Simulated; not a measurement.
# B4N4, r2SCANh: a self-consistent calculation at fixed positions

Program: an electronic-structure code (development build), plane waves with its own PAW datasets. The cell is strained, with displaced atoms. It was generated, and needn't be a real material.

## Input

Lengths are in Å, energies in eV and positions fractional. Keys for the starting density, mixing and convergence are left out.

```yaml
crystal:
  lattice:
    - [3.800976, 2.201702, -0.001431]
    - [-1.264803, 2.197911, 0.00554]
    - [-0.009055, 0.01139, 6.554354]
  atoms:
    - { symbol: B, position: [0.006481, 0.987679, 0.498986] }
    - { symbol: B, position: [0.498974, 0.508986, 0.503266] }
    - { symbol: B, position: [0.164575, 0.496807, 0.002207] }
    - { symbol: B, position: [0.666808, 0.002367, 0.996217] }
    - { symbol: "N", position: [0.991879, 0.005311, 0.002035] }
    - { symbol: "N", position: [0.506542, 0.492533, 0.999832] }
    - { symbol: "N", position: [0.174741, 0.48424, 0.503142] }
    - { symbol: "N", position: [0.671782, 0.991332, 0.499944] }
kpoints:
  mp_grid: { grid: [3, 5, 2], shift: [0, 0, 0] }
magnetization:
  spin_polarized: false
scf:
  occupations: { method: fermi_dirac }
hamiltonian:
  pseudopotentials: { kind: paw }
  xc: r2scanh
basis:
  ecutwfc: 500
```

## Result

The hybrid ran on the mesh above. Its free energy and density were then corrected to a 4×7×3 mesh, by adding the change that an r2SCAN run showed between the two meshes.

- Free energy: -2175.8161 eV per cell, -271.9770 eV per atom (its zero depends on the PAW datasets)
- Valence electrons: 32
- k-points at the start of the run: 16
- Spin: not polarised

Electrons near each atom are the smooth valence density's integral over a sphere (radii in Å: B 1.15, N 1.02). The spheres may overlap, only waves up to 11 Å⁻¹ are summed, and the values aren't ionic charges.

| Atom | Electrons |
|---|---|
| B 1 | 4.28 |
| B 2 | 4.37 |
| B 3 | 4.15 |
| B 4 | 4.50 |
| N 5 | 5.52 |
| N 6 | 5.50 |
| N 7 | 5.54 |
| N 8 | 5.48 |

Long-wave Fourier components of the smooth valence density, as its integral over the cell times exp(-iG·r), in electrons:

| h k l | d, Å | Re | Im |
|---|---|---|---|
| 0 0 1 | 6.554 | 0.00 | 0.09 |
| 1 0 0 | 4.393 | -0.07 | 0.31 |
| 1 0 -1 | 3.650 | 0.05 | 0.57 |
| 1 0 1 | 3.648 | 0.12 | 0.41 |
| 0 0 2 | 3.277 | 20.4 | -0.25 |
| 1 0 -2 | 2.627 | 0.11 | 0.36 |
| 1 0 2 | 2.626 | -0.20 | 0.09 |
| 0 1 0 | 2.536 | 0.01 | -0.30 |
| 0 1 1 | 2.369 | 0.03 | -0.34 |
| 0 1 -1 | 2.361 | 0.02 | -0.17 |
| 1 1 0 | 2.199 | 3.01 | 5.46 |
| 2 0 0 | 2.196 | 2.79 | -5.26 |
| 1 -1 0 | 2.193 | 3.68 | 5.70 |
| 0 0 3 | 2.185 | 0.00 | 0.11 |

This state isn't known to be the ground state.
